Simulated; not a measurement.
# Rh6Pa2, PBE +U with spin-orbit coupling: a self-consistent calculation at fixed positions

Program: an electronic-structure code (development build), plane waves with its own PAW datasets. The cell matches entry 1523566 of the Crystallography Open Database, at 0.998 times its volume per atom.

## Input

Lengths are in Å, energies in eV and positions fractional. Keys for the starting density, mixing and convergence are left out.

```yaml
crystal:
  lattice:
    - [4.03431662, 4.03431662, 0.0]
    - [4.03431662, -4.03431662, 0.0]
    - [0.0, 0.0, 4.03431662]
  atoms:
    - { symbol: Rh, position: [0.25, 0.75, 0.5], spin: 1, spin_axis: [0.0, 0.0, 1.0] }
    - { symbol: Rh, position: [0.75, 0.25, 0.5], spin: 1, spin_axis: [0.0, 0.0, 1.0] }
    - { symbol: Rh, position: [0.25, 0.25, 0.5], spin: 1, spin_axis: [0.0, 0.0, 1.0] }
    - { symbol: Rh, position: [0.75, 0.75, 0.5], spin: 1, spin_axis: [0.0, 0.0, 1.0] }
    - { symbol: Rh, position: [0.0, 0.5, 0.0], spin: 1, spin_axis: [0.0, 0.0, 1.0] }
    - { symbol: Rh, position: [0.5, 0.0, 0.0], spin: 1, spin_axis: [0.0, 0.0, 1.0] }
    - { symbol: Pa, position: [0.0, 0.0, 0.0] }
    - { symbol: Pa, position: [0.5, 0.5, 0.0] }
kpoints:
  mp_grid: { grid: [3, 3, 5], shift: [0.5, 0.5, 0.0] }
magnetization:
  noncollinear: true
  spin_orbit: true
scf:
  occupations: { method: fermi_dirac }
hamiltonian:
  pseudopotentials: { kind: paw_fr }
  xc: pbe
  hubbard:
    projectors: all-electron-ortho-atomic
    sites: [{ species: Rh, l: d, u_eff: 2.47 }]
basis:
  ecutwfc: 420
```

## Result

- Free energy: -65878.2770 eV per cell, -8234.7846 eV per atom (its zero depends on the PAW datasets)
- Energy extrapolated to zero smearing: -65878.1513 eV per cell
- Valence electrons: 128
- k-points at the start of the run: 9
- Spin: spinor wavefunctions
- Total spin moment of the cell: about (0.0, 0.0, 1.4) μB

Electrons near each atom are the smooth valence density's integral over a sphere (radii in Å: Rh 1.40, Pa 1.40). The spheres may overlap, only waves up to 11 Å⁻¹ are summed, and the values aren't ionic charges. The spin moments are the program's own, under a smooth weight round each atom that overlaps its neighbours', so an atom can show some of a neighbour's spin and they needn't add up to the total.

| Atom | Electrons | Spin moment (x, y, z), μB |
|---|---|---|
| Rh 1 | 16.47 | 0.00, 0.00, 0.27 |
| Rh 2 | 16.47 | 0.00, 0.00, 0.27 |
| Rh 3 | 16.47 | 0.00, 0.00, 0.27 |
| Rh 4 | 16.47 | 0.00, 0.00, 0.27 |
| Rh 5 | 16.47 | 0.00, 0.00, 0.24 |
| Rh 6 | 16.47 | 0.00, 0.00, 0.24 |
| Pa 7 | 9.87 | 0.00, 0.00, -0.09 |
| Pa 8 | 9.87 | 0.00, 0.00, -0.09 |

Eigenvalues of the Hubbard occupation matrices (spin and orbital together):

- Rh 1 4d: 0.70 0.73 0.79 0.83 0.83 0.85 0.87 0.87 0.89 0.90
- Rh 2 4d: 0.70 0.73 0.79 0.83 0.83 0.85 0.87 0.87 0.89 0.90
- Rh 3 4d: 0.70 0.73 0.79 0.83 0.83 0.85 0.87 0.87 0.89 0.90
- Rh 4 4d: 0.70 0.73 0.79 0.83 0.83 0.85 0.87 0.87 0.89 0.90
- Rh 5 4d: 0.71 0.73 0.79 0.82 0.83 0.84 0.87 0.88 0.90 0.90
- Rh 6 4d: 0.71 0.73 0.79 0.82 0.83 0.84 0.87 0.88 0.90 0.90

Long-wave Fourier components of the smooth valence density, as its integral over the cell times exp(-iG·r), in electrons:

| h k l | d, Å | Re | Im |
|---|---|---|---|
| 0 0 1 | 4.034 | -11.8 | 0.00 |
| 1 1 0 | 4.034 | -11.9 | 0.00 |
| 1 -1 0 | 4.034 | -11.9 | 0.00 |
| 0 2 0 | 2.853 | -12.1 | 0.00 |
| 1 1 1 | 2.853 | -12.1 | 0.00 |
| 1 1 -1 | 2.853 | -12.1 | 0.00 |
| 1 -1 1 | 2.853 | -12.1 | 0.00 |
| 1 -1 -1 | 2.853 | -12.1 | 0.00 |
| 2 0 0 | 2.853 | -12.1 | 0.00 |
| 0 2 1 | 2.329 | 54.7 | 0.00 |
| 0 2 -1 | 2.329 | 54.7 | 0.00 |
| 2 0 1 | 2.329 | 54.7 | 0.00 |
| 2 0 -1 | 2.329 | 54.7 | 0.00 |
| 0 0 2 | 2.017 | 43.8 | 0.00 |

This state isn't known to be the ground state.
